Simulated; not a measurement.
# Nd2Mg4, r2SCAN: a self-consistent calculation at fixed positions

Program: an electronic-structure code (development build), plane waves with its own PAW datasets. The cell matches entry 1523878 of the Crystallography Open Database, at 1.035 times its volume per atom.

## Input

Lengths are in Å, energies in eV and positions fractional. Keys for the starting density, mixing and convergence are left out.

```yaml
crystal:
  lattice:
    - [0.0, 4.3806054, 4.3806054]
    - [4.3806054, 0.0, 4.3806054]
    - [4.3806054, 4.3806054, 0.0]
  atoms:
    - { symbol: Nd, position: [0.0, 0.0, 0.0] }
    - { symbol: Nd, position: [0.25, 0.25, 0.25] }
    - { symbol: Mg, position: [0.625, 0.625, 0.625] }
    - { symbol: Mg, position: [0.125, 0.625, 0.625] }
    - { symbol: Mg, position: [0.625, 0.625, 0.125] }
    - { symbol: Mg, position: [0.625, 0.125, 0.625] }
kpoints:
  mp_grid: { grid: [4, 4, 4], shift: [0.0, 0.0, 0.0] }
magnetization:
  spin_polarized: true
scf:
  occupations: { method: fermi_dirac, width: 0.0296 }
hamiltonian:
  pseudopotentials: { kind: paw }
  xc: r2scan
basis:
  ecutwfc: 500
```

## Result

- Free energy: -22396.9953 eV per cell, -3732.8326 eV per atom (its zero depends on the PAW datasets)
- Energy extrapolated to zero smearing: -22396.9798 eV per cell
- Valence electrons: 68
- k-points at the start of the run: 36 (the crystal's symmetry wasn't imposed)
- Spin: collinear
- Total spin moment of the cell: about 7.8 μB

Electrons near each atom are the smooth valence density's integral over a sphere (radii in Å: Nd 1.40, Mg 1.40). The spheres may overlap, only waves up to 11 Å⁻¹ are summed, and the values aren't ionic charges. The spin moments are the program's own, from other spheres that don't overlap.

| Atom | Electrons | Spin moment, μB |
|---|---|---|
| Nd 1 | 11.53 | 3.64 |
| Nd 2 | 11.53 | 3.64 |
| Mg 3 | 8.90 | 0.00 |
| Mg 4 | 8.90 | 0.00 |
| Mg 5 | 8.90 | 0.00 |
| Mg 6 | 8.90 | 0.00 |

Long-wave Fourier components of the smooth valence density, as its integral over the cell times exp(-iG·r), in electrons:

| h k l | d, Å | Re | Im |
|---|---|---|---|
| 0 0 1 | 5.058 | -1.86 | 1.86 |
| 0 1 0 | 5.058 | -1.86 | 1.86 |
| 1 0 0 | 5.058 | -1.86 | 1.86 |
| 1 1 1 | 5.058 | -1.86 | -1.86 |
| 0 1 -1 | 3.098 | 13.6 | 0.00 |
| 1 0 -1 | 3.098 | 13.6 | 0.00 |
| 1 1 2 | 3.098 | 13.6 | 0.00 |
| 1 2 1 | 3.098 | 13.6 | 0.00 |
| 1 -1 0 | 3.098 | 13.6 | 0.00 |
| 2 1 1 | 3.098 | 13.6 | 0.00 |
| 0 1 2 | 2.642 | 15.0 | 15.0 |
| 0 2 1 | 2.642 | 15.0 | 15.0 |
| 1 0 2 | 2.642 | 15.0 | 15.0 |
| 1 1 -1 | 2.642 | 15.1 | -15.0 |

A later search on this cell and these settings reached a state 2.3 meV per atom lower, so the state above isn't the ground state. An open f shell has many self-consistent states, and a run often ends in a higher one.
